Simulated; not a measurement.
# S2Si2Sm2, PBE0: a self-consistent calculation at fixed positions

Program: an electronic-structure code (development build), plane waves with its own PAW datasets. The cell is a known structure type with other elements put in, at an estimated volume. It was generated, and needn't be a real material.

## Input

Lengths are in Å, energies in eV and positions fractional. Keys for the starting density, mixing and convergence are left out.

```yaml
crystal:
  lattice:
    - [3.901178, 0.0, 0.0]
    - [0.0, 3.901178, 0.0]
    - [0.0, 0.0, 8.580106]
  atoms:
    - { symbol: S, position: [0.0, 0.0, 0.0], spin: 0.0 }
    - { symbol: S, position: [0.5, 0.5, 0.0], spin: 0.0 }
    - { symbol: Si, position: [0.0, 0.5, 0.635], spin: 0.0 }
    - { symbol: Si, position: [0.5, 0.0, 0.365], spin: 0.0 }
    - { symbol: Sm, position: [0.0, 0.5, 0.284], spin: 5.0 }
    - { symbol: Sm, position: [0.5, 0.0, 0.716], spin: 5.0 }
kpoints:
  mp_grid: { grid: [5, 5, 2], shift: [0, 0, 0] }
magnetization:
  spin_polarized: true
scf:
  occupations: { method: gaussian, width: 0.0149 }
hamiltonian:
  pseudopotentials: { kind: paw }
  xc: pbe0
total_charge: -1
basis:
  ecutwfc: 420
```

## Result

- Free energy: -19558.5054 eV per cell, -3259.7509 eV per atom (its zero depends on the PAW datasets)
- Energy extrapolated to zero smearing: -19558.5053 eV per cell
- Valence electrons: 53
- k-points at the start of the run: 12
- Spin: collinear
- Total spin moment of the cell: about 11.6 μB

Electrons near each atom are the smooth valence density's integral over a sphere (radii in Å: S 1.32, Si 1.40, Sm 1.40). The spheres may overlap, only waves up to 11 Å⁻¹ are summed, and the values aren't ionic charges. The spin moments are the program's own, from other spheres that don't overlap.

| Atom | Electrons | Spin moment, μB |
|---|---|---|
| S 1 | 5.18 | -0.02 |
| S 2 | 5.18 | -0.02 |
| Si 3 | 3.33 | 0.26 |
| Si 4 | 3.33 | 0.26 |
| Sm 5 | 13.79 | 5.21 |
| Sm 6 | 13.79 | 5.21 |

Long-wave Fourier components of the smooth valence density, as its integral over the cell times exp(-iG·r), in electrons:

| h k l | d, Å | Re | Im |
|---|---|---|---|
| 0 0 1 | 8.580 | 0.06 | 0.00 |
| 0 0 2 | 4.290 | -13.3 | 0.00 |
| 0 1 1 | 3.551 | 0.00 | 17.0 |
| 0 1 -1 | 3.551 | 0.00 | -17.0 |
| 1 0 1 | 3.551 | 0.00 | -17.0 |
| 1 0 -1 | 3.551 | 0.00 | 17.0 |
| 0 1 2 | 2.886 | 0.00 | -4.93 |
| 0 1 -2 | 2.886 | 0.00 | 4.93 |
| 1 0 2 | 2.886 | 0.00 | 4.93 |
| 1 0 -2 | 2.886 | 0.00 | -4.93 |
| 0 0 3 | 2.860 | 16.1 | 0.00 |
| 1 1 0 | 2.759 | -12.7 | 0.00 |
| 1 -1 0 | 2.759 | -12.7 | 0.00 |
| 1 1 1 | 2.626 | 7.88 | 0.00 |

A later search on this cell and these settings reached a lower state, so the state above isn't the ground state. A hybrid can settle in a wrong state on a partly filled d or f shell, so these values are doubtful.
